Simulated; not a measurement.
# ZnCl, a composed functional: a self-consistent calculation at fixed positions

Program: an electronic-structure code (development build), plane waves with its own PAW datasets. The cell is a known structure type with other elements put in, at an estimated volume, with no exact symmetry. It was generated, and needn't be a real material.

## Input

Lengths are in Å, energies in eV and positions fractional. Keys for the starting density, mixing and convergence are left out.

```yaml
crystal:
  lattice:
    - [3.48505432, 0.02707603, -0.01740857]
    - [0.02707603, 3.49855365, -0.02131186]
    - [-0.01740857, -0.02131186, 3.49360287]
  atoms:
    - { symbol: Zn, position: [0.483876, 0.520158, 0.482296] }
    - { symbol: Cl, position: [0.014496, 0.01113, 0.99688] }
kpoints:
  mp_grid: { grid: [5, 5, 5], shift: [0.5, 0.0, 0.5] }
magnetization:
  spin_polarized: false
scf:
  occupations: { method: fermi_dirac }
  lower_state_search: "off"
hamiltonian:
  pseudopotentials: { kind: paw }
  xc: { exchange: r2scan, correlation: pbesol }
basis:
  ecutwfc: 500
```

## Result

- Free energy: -4417.3530 eV per cell, -2208.6765 eV per atom (its zero depends on the PAW datasets)
- Energy extrapolated to zero smearing: -4417.3241 eV per cell
- Valence electrons: 19
- k-points at the start of the run: 63
- Spin: not polarised

Electrons near each atom are the smooth valence density's integral over a sphere (radii in Å: Zn 1.40, Cl 1.28). The spheres may overlap, only waves up to 11 Å⁻¹ are summed, and the values aren't ionic charges.

| Atom | Electrons |
|---|---|
| Zn 1 | 10.72 |
| Cl 2 | 6.17 |

Long-wave Fourier components of the smooth valence density, as its integral over the cell times exp(-iG·r), in electrons:

| h k l | d, Å | Re | Im |
|---|---|---|---|
| 0 1 0 | 3.498 | -4.73 | 0.84 |
| 0 0 1 | 3.493 | -4.73 | -0.92 |
| 1 0 0 | 3.485 | -4.76 | -1.29 |
| 1 1 0 | 2.488 | 10.0 | -0.60 |
| 0 1 -1 | 2.487 | 9.84 | -2.00 |
| 1 0 -1 | 2.479 | 10.0 | -0.35 |
| 0 1 1 | 2.457 | 9.94 | -0.24 |
| 1 0 1 | 2.455 | 9.76 | 1.39 |
| 1 -1 0 | 2.450 | 9.72 | 1.63 |
| 1 1 -1 | 2.042 | -5.12 | 0.64 |
| 1 1 1 | 2.012 | -5.14 | -0.75 |
| 1 -1 1 | 2.007 | -4.78 | -2.16 |
| 1 -1 -1 | 2.004 | -5.11 | -0.81 |
| 0 2 0 | 1.749 | 6.30 | -1.55 |

This state isn't known to be the ground state.
